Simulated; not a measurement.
# NTh, r2SCAN: a self-consistent calculation at fixed positions

Program: an electronic-structure code (development build), plane waves with its own PAW datasets. The cell is a known structure type with other elements put in, at an estimated volume. It was generated, and needn't be a real material.

## Input

Lengths are in Å, energies in eV and positions fractional. Keys for the starting density, mixing and convergence are left out.

```yaml
crystal:
  lattice:
    - [0.0, 2.601716, 2.601716]
    - [2.601716, 0.0, 2.601716]
    - [2.601716, 2.601716, 0.0]
  atoms:
    - { symbol: "N", position: [0.5, 0.5, 0.5] }
    - { symbol: Th, position: [0.0, 0.0, 0.0] }
kpoints:
  mp_grid: { grid: [6, 6, 6], shift: [0.0, 0.0, 0.0] }
magnetization:
  spin_polarized: false
scf:
  occupations: { method: fermi_dirac }
  lower_state_search: "off"
hamiltonian:
  pseudopotentials: { kind: paw }
  xc: r2scan
basis:
  ecutwfc: 500
```

## Result

- Free energy: -13632.8730 eV per cell, -6816.4365 eV per atom (its zero depends on the PAW datasets)
- Energy extrapolated to zero smearing: -13632.8656 eV per cell
- Valence electrons: 17
- k-points at the start of the run: 16
- Spin: not polarised

Electrons near each atom are the smooth valence density's integral over a sphere (radii in Å: N 1.02, Th 1.40). The spheres may overlap, only waves up to 11 Å⁻¹ are summed, and the values aren't ionic charges.

| Atom | Electrons |
|---|---|
| N 1 | 4.86 |
| Th 2 | 8.61 |

Long-wave Fourier components of the smooth valence density, as its integral over the cell times exp(-iG·r), in electrons:

| h k l | d, Å | Re | Im |
|---|---|---|---|
| 0 0 1 | 3.004 | 0.34 | 0.00 |
| 0 1 0 | 3.004 | 0.34 | 0.00 |
| 1 0 0 | 3.004 | 0.34 | 0.00 |
| 1 1 1 | 3.004 | 0.34 | 0.00 |
| 0 1 1 | 2.602 | 5.81 | 0.00 |
| 1 0 1 | 2.602 | 5.81 | 0.00 |
| 1 1 0 | 2.602 | 5.81 | 0.00 |
| 1 2 1 | 1.840 | 2.29 | 0.00 |
| 2 1 1 | 1.840 | 2.29 | 0.00 |
| 0 1 -1 | 1.840 | 2.29 | 0.00 |
| 1 0 -1 | 1.840 | 2.29 | 0.00 |
| 1 1 2 | 1.840 | 2.29 | 0.00 |
| 1 -1 0 | 1.840 | 2.29 | 0.00 |
| 0 1 2 | 1.569 | -1.16 | 0.00 |

This state isn't known to be the ground state.
